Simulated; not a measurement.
# Na4Zr2Se6S, r2SCAN: a self-consistent calculation at fixed positions

Program: an electronic-structure code (development build), plane waves with its own PAW datasets. The cell is a crystal's, with a point defect. It was generated, and needn't be a real material.

## Input

Lengths are in Å, energies in eV and positions fractional. Keys for the starting density, mixing and convergence are left out.

```yaml
crystal:
  lattice:
    - [7.012743, 0.045273, 0.084076]
    - [3.467113, -5.952433, -0.033248]
    - [2.286126, -0.070827, -6.873288]
  atoms:
    - { symbol: Na, position: [0.007595, 0.99722, 0.989998] }
    - { symbol: Na, position: [0.159774, 0.688397, 0.492276] }
    - { symbol: Na, position: [0.841855, 0.316746, 0.50165] }
    - { symbol: Zr, position: [0.670323, 0.662992, 0.994742] }
    - { symbol: Zr, position: [0.325696, 0.341571, 0.001233] }
    - { symbol: Na, position: [0.497422, 0.992314, 0.510284] }
    - { symbol: Se, position: [0.917902, 0.638177, 0.22712] }
    - { symbol: Se, position: [0.436947, 0.635185, 0.771847] }
    - { symbol: Se, position: [0.07541, 0.361245, 0.779624] }
    - { symbol: Se, position: [0.575159, 0.357228, 0.223536] }
    - { symbol: Se, position: [0.286563, 0.000776, 0.229215] }
    - { symbol: Se, position: [0.71023, 0.996052, 0.781557] }
    - { symbol: S, position: [0.328957, 0.987402, 0.946223] }
kpoints:
  mp_grid: { grid: [3, 3, 3], shift: [0.5, 0.0, 0.5] }
magnetization:
  spin_polarized: false
scf:
  occupations: { method: gaussian, width: 0.0753 }
  lower_state_search: "off"
hamiltonian:
  pseudopotentials: { kind: paw }
  xc: r2scan
basis:
  ecutwfc: 500
```

## Result

- Free energy: -48132.4384 eV per cell, -3702.4953 eV per atom (its zero depends on the PAW datasets)
- Energy extrapolated to zero smearing: -48132.4384 eV per cell
- Valence electrons: 162
- k-points at the start of the run: 14
- Spin: not polarised

Electrons near each atom are the smooth valence density's integral over a sphere (radii in Å: Na 1.40, Zr 1.40, Se 1.40, S 1.32). The spheres may overlap, only waves up to 11 Å⁻¹ are summed, and the values aren't ionic charges.

| Atom | Electrons |
|---|---|
| Na 1 | 8.63 |
| Na 2 | 8.25 |
| Na 3 | 8.25 |
| Zr 4 | 10.10 |
| Zr 5 | 10.00 |
| Na 6 | 8.27 |
| Se 7 | 15.17 |
| Se 8 | 15.24 |
| Se 9 | 15.22 |
| Se 10 | 15.16 |
| Se 11 | 15.54 |
| Se 12 | 15.24 |
| S 13 | 6.11 |

Long-wave Fourier components of the smooth valence density, as its integral over the cell times exp(-iG·r), in electrons:

| h k l | d, Å | Re | Im |
|---|---|---|---|
| 0 0 1 | 6.899 | 22.8 | 2.59 |
| 0 1 0 | 5.973 | -4.11 | 0.97 |
| 1 0 0 | 5.881 | -10.1 | -3.22 |
| 1 1 0 | 5.781 | -10.3 | -6.21 |
| 1 1 1 | 5.191 | -8.06 | -3.97 |
| 1 0 1 | 5.177 | -5.47 | -4.59 |
| 0 1 1 | 4.572 | -0.44 | 1.30 |
| 0 1 -1 | 4.461 | 0.62 | -2.49 |
| 1 0 -1 | 3.999 | -1.61 | -1.21 |
| 1 1 -1 | 3.930 | -1.49 | -1.19 |
| 1 -1 0 | 3.451 | -6.00 | -3.07 |
| 0 0 2 | 3.449 | -23.9 | 4.73 |
| 2 1 1 | 3.446 | -5.84 | 1.89 |
| 1 1 2 | 3.403 | 6.26 | -2.73 |

This state isn't known to be the ground state.
